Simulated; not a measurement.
# RbCu2S2, r2SCAN +U: a self-consistent calculation at fixed positions

Program: an electronic-structure code (development build), plane waves with its own PAW datasets. The cell is a known structure type with other elements put in, then strained and with its atoms displaced. It was generated, and needn't be a real material.

## Input

Lengths are in Å, energies in eV and positions fractional. Keys for the starting density, mixing and convergence are left out.

```yaml
crystal:
  lattice:
    - [-0.002522, 3.984182, -0.001485]
    - [3.985165, -0.002522, 0.004054]
    - [1.984142, 1.99346, -7.050652]
  atoms:
    - { symbol: Rb, position: [0.990869, 0.030579, 0.001696], spin: 0.0 }
    - { symbol: Cu, position: [0.734463, 0.290601, 0.485176], spin: 1.0 }
    - { symbol: Cu, position: [0.221205, 0.771024, 0.499518], spin: -1.0 }
    - { symbol: S, position: [0.342673, 0.373996, 0.298691], spin: 0.0 }
    - { symbol: S, position: [0.639848, 0.63985, 0.730617], spin: 0.0 }
kpoints:
  mp_grid: { grid: [5, 5, 3], shift: [0.5, 0.0, 0.5] }
magnetization:
  spin_polarized: true
scf:
  occupations: { method: gaussian, width: 0.0561 }
hamiltonian:
  pseudopotentials: { kind: paw }
  xc: r2scan
  hubbard:
    projectors: all-electron-ortho-atomic
    sites:
      - { species: Cu, l: d, u_eff: 5.23 }
      - { species: S, l: p, u_eff: 0.0 }
    v: [{ species: [Cu, S], l: [d, p], v: 0.69, r_cut: 2.806 }]
basis:
  ecutwfc: 500
```

## Result

- Free energy: -18353.9237 eV per cell, -3670.7847 eV per atom (its zero depends on the PAW datasets)
- Energy extrapolated to zero smearing: -18353.9221 eV per cell
- Valence electrons: 59
- k-points at the start of the run: 38
- Spin: collinear
- Total spin moment of the cell: about -0.2 μB

Electrons near each atom are the smooth valence density's integral over a sphere (radii in Å: Rb 1.40, Cu 1.40, S 1.32). The spheres may overlap, only waves up to 11 Å⁻¹ are summed, and the values aren't ionic charges. The spin moments are the program's own, from other spheres that don't overlap.

| Atom | Electrons | Spin moment, μB |
|---|---|---|
| Rb 1 | 7.43 | 0.00 |
| Cu 2 | 18.40 | -0.04 |
| Cu 3 | 18.38 | -0.03 |
| S 4 | 5.32 | -0.04 |
| S 5 | 5.19 | -0.07 |

Long-wave Fourier components of the smooth valence density, as its integral over the cell times exp(-iG·r), in electrons:

| h k l | d, Å | Re | Im |
|---|---|---|---|
| 0 0 1 | 7.052 | -30.5 | -1.57 |
| 0 1 0 | 3.837 | -1.58 | -0.43 |
| 1 0 1 | 3.835 | 0.61 | 0.44 |
| 1 0 0 | 3.833 | 2.30 | 0.27 |
| 0 1 1 | 3.833 | 1.56 | -0.59 |
| 0 0 2 | 3.526 | 29.8 | 4.00 |
| 0 1 -1 | 3.043 | 11.8 | -1.30 |
| 1 0 2 | 3.041 | 7.43 | -0.79 |
| 1 0 -1 | 3.038 | 6.46 | 0.76 |
| 0 1 2 | 3.037 | 9.69 | -2.06 |
| 1 -1 0 | 2.819 | -18.5 | -7.88 |
| 1 1 1 | 2.816 | -19.9 | -0.76 |
| 1 -1 1 | 2.620 | 28.2 | 11.0 |
| 1 -1 -1 | 2.616 | 28.3 | 8.34 |

This state isn't known to be the ground state.
